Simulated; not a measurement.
# As5Ge5, PBE: a self-consistent calculation at fixed positions

Program: an electronic-structure code (development build), plane waves with its own PAW datasets. The cell is a slab in vacuum. It was generated, and needn't be a real material.

## Input

Lengths are in Å, energies in eV and positions fractional. Keys for the starting density, mixing and convergence are left out.

```yaml
crystal:
  lattice:
    - [3.633256, 0.0, 0.0]
    - [-1.837856, 3.456861, 0.0]
    - [0.0, 0.0, 31.9362364]
  atoms:
    - { symbol: As, position: [0.485724, 0.316764, 0.28490326] }
    - { symbol: As, position: [0.796245, 0.866833, 0.38356852] }
    - { symbol: As, position: [0.091166, 0.42988, 0.48151961] }
    - { symbol: As, position: [0.391467, 0.999904, 0.57481202] }
    - { symbol: As, position: [0.713026, 0.606016, 0.67163704] }
    - { symbol: Ge, position: [0.214688, 0.714296, 0.32796811] }
    - { symbol: Ge, position: [0.504822, 0.308829, 0.42577783] }
    - { symbol: Ge, position: [0.821103, 0.844282, 0.51742824] }
    - { symbol: Ge, position: [0.109412, 0.431154, 0.6137999] }
    - { symbol: Ge, position: [0.383625, 0.039669, 0.71509674] }
kpoints:
  mp_grid: { grid: [6, 5, 1], shift: [0.5, 0.0, 0.0] }
magnetization:
  spin_polarized: false
scf:
  occupations: { method: fermi_dirac }
hamiltonian:
  pseudopotentials: { kind: paw }
  xc: pbe
basis:
  ecutwfc: 420
efield:
  axis: 3
  dipole_correction: true
```

## Result

- Free energy: -45753.6094 eV per cell, -4575.3609 eV per atom (its zero depends on the PAW datasets)
- Energy extrapolated to zero smearing: -45753.5544 eV per cell
- Valence electrons: 145
- k-points at the start of the run: 15
- Spin: not polarised

Electrons near each atom are the smooth valence density's integral over a sphere (radii in Å: As 1.40, Ge 1.40). The spheres may overlap, only waves up to 11 Å⁻¹ are summed, and the values aren't ionic charges.

| Atom | Electrons |
|---|---|
| As 1 | 13.87 |
| As 2 | 14.15 |
| As 3 | 14.29 |
| As 4 | 14.21 |
| As 5 | 14.11 |
| Ge 6 | 12.92 |
| Ge 7 | 13.00 |
| Ge 8 | 13.06 |
| Ge 9 | 12.98 |
| Ge 10 | 12.69 |

Long-wave Fourier components of the smooth valence density, as its integral over the cell times exp(-iG·r), in electrons:

| h k l | d, Å | Re | Im |
|---|---|---|---|
| 0 0 1 | 31.936 | -96.0 | -0.66 |
| 0 0 2 | 15.968 | 6.54 | 0.13 |
| 0 0 3 | 10.645 | 29.6 | 0.77 |
| 0 0 4 | 7.984 | -3.04 | -0.65 |
| 0 0 5 | 6.387 | -20.4 | -0.21 |
| 0 0 6 | 5.323 | 5.04 | 0.51 |
| 0 0 7 | 4.562 | 15.5 | -0.41 |
| 0 0 8 | 3.992 | -4.93 | 1.23 |
| 0 0 9 | 3.549 | -21.0 | -2.84 |
| 0 1 0 | 3.457 | -4.30 | 2.44 |
| 0 1 1 | 3.437 | 1.39 | 2.68 |
| 0 1 -1 | 3.437 | 5.10 | -9.21 |
| 0 1 2 | 3.379 | -0.57 | 0.61 |
| 0 1 -2 | 3.379 | 1.93 | -0.05 |

This state isn't known to be the ground state.
